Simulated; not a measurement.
# Cl3OsS, r2SCAN: a self-consistent calculation at fixed positions

Program: an electronic-structure code (development build), plane waves with its own PAW datasets. The cell is a crystal's, with a point defect. It was generated, and needn't be a real material.

## Input

Lengths are in Å, energies in eV and positions fractional. Keys for the starting density, mixing and convergence are left out.

```yaml
crystal:
  lattice:
    - [3.936799, 4.088101, 0.069936]
    - [3.930365, -4.081974, 0.056842]
    - [-0.056921, -0.005599, -3.58242]
  atoms:
    - { symbol: Cl, position: [0.193178, 0.804226, 0.501657] }
    - { symbol: Cl, position: [0.805297, 0.193144, 0.512227] }
    - { symbol: Os, position: [0.000564, 0.996821, 0.008241] }
    - { symbol: S, position: [0.287887, 0.285006, 0.00648] }
    - { symbol: Cl, position: [0.72844, 0.714674, 0.990715] }
kpoints:
  mp_grid: { grid: [3, 3, 5], shift: [0.0, 0.0, 0.0] }
magnetization:
  spin_polarized: false
scf:
  occupations: { method: fermi_dirac }
  lower_state_search: "off"
hamiltonian:
  pseudopotentials: { kind: paw }
  xc: r2scan
basis:
  ecutwfc: 500
```

## Result

- Free energy: -15555.2782 eV per cell, -3111.0556 eV per atom (its zero depends on the PAW datasets)
- Energy extrapolated to zero smearing: -15555.2086 eV per cell
- Valence electrons: 43
- k-points at the start of the run: 23
- Spin: not polarised

Electrons near each atom are the smooth valence density's integral over a sphere (radii in Å: Cl 1.28, Os 1.40, S 1.32). The spheres may overlap, only waves up to 11 Å⁻¹ are summed, and the values aren't ionic charges.

| Atom | Electrons |
|---|---|
| Cl 1 | 6.29 |
| Cl 2 | 6.28 |
| Os 3 | 15.00 |
| S 4 | 5.12 |
| Cl 5 | 6.32 |

Long-wave Fourier components of the smooth valence density, as its integral over the cell times exp(-iG·r), in electrons:

| h k l | d, Å | Re | Im |
|---|---|---|---|
| 1 0 0 | 5.670 | 15.3 | 1.09 |
| 0 1 0 | 5.662 | 14.9 | 1.30 |
| 1 -1 0 | 4.085 | 12.7 | -0.72 |
| 1 1 0 | 3.932 | 12.6 | 0.18 |
| 0 0 1 | 3.581 | 9.37 | -0.06 |
| 1 0 -1 | 3.063 | 6.18 | 1.27 |
| 0 1 -1 | 3.055 | 5.47 | 1.41 |
| 0 1 1 | 2.998 | 5.26 | 0.62 |
| 1 0 1 | 2.994 | 5.03 | 0.52 |
| 2 0 0 | 2.835 | -1.39 | 0.02 |
| 0 2 0 | 2.831 | -1.27 | -0.20 |
| 1 -1 -1 | 2.697 | 17.6 | 0.03 |
| 1 1 -1 | 2.691 | -2.53 | 0.12 |
| 1 -1 1 | 2.689 | 17.3 | -1.01 |

This state isn't known to be the ground state.
